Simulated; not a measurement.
# AgHg2Ti, PBE: a self-consistent calculation at fixed positions

Program: an electronic-structure code (development build), plane waves with its own PAW datasets. The cell is strained, with displaced atoms. It was generated, and needn't be a real material.

## Input

Lengths are in Å, energies in eV and positions fractional. Keys for the starting density, mixing and convergence are left out.

```yaml
crystal:
  lattice:
    - [4.146151, -0.002065, 0.002808]
    - [-0.002065, 4.142161, -0.026513]
    - [0.002747, -0.025938, 4.04912]
  atoms:
    - { symbol: Ag, position: [0.017268, 0.016911, 0.029326] }
    - { symbol: Hg, position: [0.963556, 0.496726, 0.44269] }
    - { symbol: Hg, position: [0.481855, 0.035969, 0.473635] }
    - { symbol: Ti, position: [0.533844, 0.493181, 0.99056] }
kpoints:
  mp_grid: { grid: [4, 4, 5], shift: [0.0, 0.0, 0.0] }
magnetization:
  spin_polarized: false
scf:
  occupations: { method: fermi_dirac }
  lower_state_search: "off"
hamiltonian:
  pseudopotentials: { kind: paw }
  xc: pbe
basis:
  ecutwfc: 420
```

## Result

- Free energy: -37715.5557 eV per cell, -9428.8889 eV per atom (its zero depends on the PAW datasets)
- Energy extrapolated to zero smearing: -37715.4766 eV per cell
- Valence electrons: 71
- k-points at the start of the run: 42
- Spin: not polarised

Electrons near each atom are the smooth valence density's integral over a sphere (radii in Å: Ag 1.40, Hg 1.40, Ti 1.40). The spheres may overlap, only waves up to 11 Å⁻¹ are summed, and the values aren't ionic charges.

| Atom | Electrons |
|---|---|
| Ag 1 | 18.33 |
| Hg 2 | 18.91 |
| Hg 3 | 18.86 |
| Ti 4 | 10.88 |

Long-wave Fourier components of the smooth valence density, as its integral over the cell times exp(-iG·r), in electrons:

| h k l | d, Å | Re | Im |
|---|---|---|---|
| 1 0 0 | 4.146 | 5.97 | 2.02 |
| 0 1 0 | 4.142 | 5.70 | -5.77 |
| 0 0 1 | 4.049 | -5.64 | -10.1 |
| 1 -1 0 | 2.932 | -4.22 | -8.50 |
| 1 1 0 | 2.929 | -4.89 | -5.52 |
| 0 1 -1 | 2.914 | 5.45 | 1.63 |
| 1 0 1 | 2.899 | 6.40 | -5.85 |
| 1 0 -1 | 2.895 | 5.57 | 3.77 |
| 0 1 1 | 2.877 | 3.91 | 0.98 |
| 1 -1 1 | 2.386 | 32.8 | 7.04 |
| 1 1 -1 | 2.382 | 35.3 | -5.43 |
| 1 1 1 | 2.364 | 32.9 | 1.50 |
| 1 -1 -1 | 2.363 | 34.8 | 0.27 |
| 2 0 0 | 2.073 | 28.4 | 1.47 |

This state isn't known to be the ground state.
